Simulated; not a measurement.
# Ca4O6Cu2, r2SCAN: a self-consistent calculation at fixed positions

Program: an electronic-structure code (development build), plane waves with its own PAW datasets. The cell matches entry 1525978 of the Crystallography Open Database, at 0.970 times its volume per atom.

## Input

Lengths are in Å, energies in eV and positions fractional. Keys for the starting density, mixing and convergence are left out.

```yaml
crystal:
  lattice:
    - [0.0, 0.0, 3.2186734]
    - [12.10466656, 0.0, 0.0]
    - [0.0, 3.72443665, 0.0]
  atoms:
    - { symbol: Ca, position: [0.0, 0.161, 0.5] }
    - { symbol: Ca, position: [0.5, 0.661, 0.0] }
    - { symbol: Ca, position: [0.0, 0.839, 0.5] }
    - { symbol: Ca, position: [0.5, 0.339, 0.0] }
    - { symbol: O, position: [0.0, 0.0, 0.0] }
    - { symbol: O, position: [0.5, 0.5, 0.5] }
    - { symbol: Cu, position: [0.0, 0.0, 0.5] }
    - { symbol: Cu, position: [0.5, 0.5, 0.0] }
    - { symbol: O, position: [0.0, 0.339, 0.5] }
    - { symbol: O, position: [0.5, 0.839, 0.0] }
    - { symbol: O, position: [0.0, 0.661, 0.5] }
    - { symbol: O, position: [0.5, 0.161, 0.0] }
kpoints:
  mp_grid: { grid: [6, 2, 5], shift: [0.0, 0.0, 0.5] }
magnetization:
  spin_polarized: true
scf:
  occupations: { method: fermi_dirac }
hamiltonian:
  pseudopotentials: { kind: paw }
  xc: r2scan
basis:
  ecutwfc: 500
```

## Result

- Free energy: -23955.3076 eV per cell, -1996.2756 eV per atom (its zero depends on the PAW datasets)
- Energy extrapolated to zero smearing: -23955.2330 eV per cell
- Valence electrons: 114
- k-points at the start of the run: 24
- Spin: collinear
- Total spin moment of the cell: about 2.0 μB

Electrons near each atom are the smooth valence density's integral over a sphere (radii in Å: Ca 1.40, O 0.95, Cu 1.40). The spheres may overlap, only waves up to 11 Å⁻¹ are summed, and the values aren't ionic charges. The spin moments are the program's own, from other spheres that don't overlap.

| Atom | Electrons | Spin moment, μB |
|---|---|---|
| Ca 1 | 9.28 | 0.00 |
| Ca 2 | 9.28 | 0.00 |
| Ca 3 | 9.28 | 0.00 |
| Ca 4 | 9.28 | 0.00 |
| O 5 | 5.59 | 0.50 |
| O 6 | 5.59 | 0.50 |
| Cu 7 | 19.97 | 0.08 |
| Cu 8 | 19.97 | 0.08 |
| O 9 | 5.63 | 0.22 |
| O 10 | 5.63 | 0.22 |
| O 11 | 5.63 | 0.22 |
| O 12 | 5.63 | 0.22 |

Long-wave Fourier components of the smooth valence density, as its integral over the cell times exp(-iG·r), in electrons:

| h k l | d, Å | Re | Im |
|---|---|---|---|
| 0 2 0 | 6.052 | 21.8 | 0.00 |
| 0 1 1 | 3.560 | -24.1 | 0.00 |
| 0 1 -1 | 3.560 | -24.1 | 0.00 |
| 1 1 0 | 3.111 | 41.3 | 0.00 |
| 1 -1 0 | 3.111 | 41.3 | 0.00 |
| 0 4 0 | 3.026 | 12.7 | 0.00 |
| 0 3 1 | 2.737 | -15.8 | 0.00 |
| 0 3 -1 | 2.737 | -15.8 | 0.00 |
| 1 3 0 | 2.516 | 31.0 | 0.00 |
| 1 -3 0 | 2.516 | 31.0 | 0.00 |
| 1 0 1 | 2.435 | -52.9 | 0.00 |
| 1 0 -1 | 2.435 | -52.9 | 0.00 |
| 1 2 1 | 2.259 | -4.50 | 0.00 |
| 1 2 -1 | 2.259 | -4.50 | 0.00 |

This state isn't known to be the ground state.
